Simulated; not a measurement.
# La2Fe2As2O2, BLYP: a self-consistent calculation at fixed positions

Program: an electronic-structure code (development build), plane waves with its own PAW datasets. The cell matches entry 4107570 of the Crystallography Open Database, at 0.971 times its volume per atom.

## Input

Lengths are in Å, energies in eV and positions fractional. Keys for the starting density, mixing and convergence are left out.

```yaml
crystal:
  lattice:
    - [3.995357, 0.0, 0.0]
    - [0.0, 3.995357, 0.0]
    - [0.0, 0.0, 8.654315]
  atoms:
    - { symbol: La, position: [0.25, 0.25, 0.14154] }
    - { symbol: La, position: [0.75, 0.75, 0.85846] }
    - { symbol: Fe, position: [0.75, 0.25, 0.5] }
    - { symbol: Fe, position: [0.25, 0.75, 0.5] }
    - { symbol: As, position: [0.25, 0.25, 0.6512] }
    - { symbol: As, position: [0.75, 0.75, 0.3488] }
    - { symbol: O, position: [0.75, 0.25, 0.0] }
    - { symbol: O, position: [0.25, 0.75, 0.0] }
kpoints:
  mp_grid: { grid: [5, 5, 2], shift: [0.5, 0.5, 0.5] }
magnetization:
  spin_polarized: false
scf:
  occupations: { method: fermi_dirac }
  lower_state_search: "off"
hamiltonian:
  pseudopotentials: { kind: paw }
  xc: blyp
basis:
  ecutwfc: 420
```

## Result

- Free energy: -32396.0999 eV per cell, -4049.5125 eV per atom (its zero depends on the PAW datasets)
- Energy extrapolated to zero smearing: -32396.0297 eV per cell
- Valence electrons: 96
- k-points at the start of the run: 6
- Spin: not polarised

Electrons near each atom are the smooth valence density's integral over a sphere (radii in Å: La 1.40, Fe 1.40, As 1.40, O 0.95). The spheres may overlap, only waves up to 11 Å⁻¹ are summed, and the values aren't ionic charges.

| Atom | Electrons |
|---|---|
| La 1 | 8.35 |
| La 2 | 8.35 |
| Fe 3 | 15.87 |
| Fe 4 | 15.87 |
| As 5 | 14.40 |
| As 6 | 14.40 |
| O 7 | 5.76 |
| O 8 | 5.76 |

Long-wave Fourier components of the smooth valence density, as its integral over the cell times exp(-iG·r), in electrons:

| h k l | d, Å | Re | Im |
|---|---|---|---|
| 0 0 1 | 8.654 | -23.4 | 0.00 |
| 0 0 2 | 4.327 | 27.1 | 0.00 |
| 0 1 1 | 3.627 | 10.1 | 0.00 |
| 0 1 -1 | 3.627 | -10.1 | 0.00 |
| 1 0 1 | 3.627 | 10.1 | 0.00 |
| 1 0 -1 | 3.627 | -10.1 | 0.00 |
| 0 1 2 | 2.935 | -26.5 | 0.00 |
| 0 1 -2 | 2.935 | 26.5 | 0.00 |
| 1 0 2 | 2.935 | -26.5 | 0.00 |
| 1 0 -2 | 2.935 | 26.5 | 0.00 |
| 0 0 3 | 2.885 | -1.34 | 0.00 |
| 1 1 0 | 2.825 | 4.25 | 0.00 |
| 1 -1 0 | 2.825 | -4.25 | 0.00 |
| 1 1 1 | 2.686 | -6.31 | 0.00 |

This state isn't known to be the ground state.
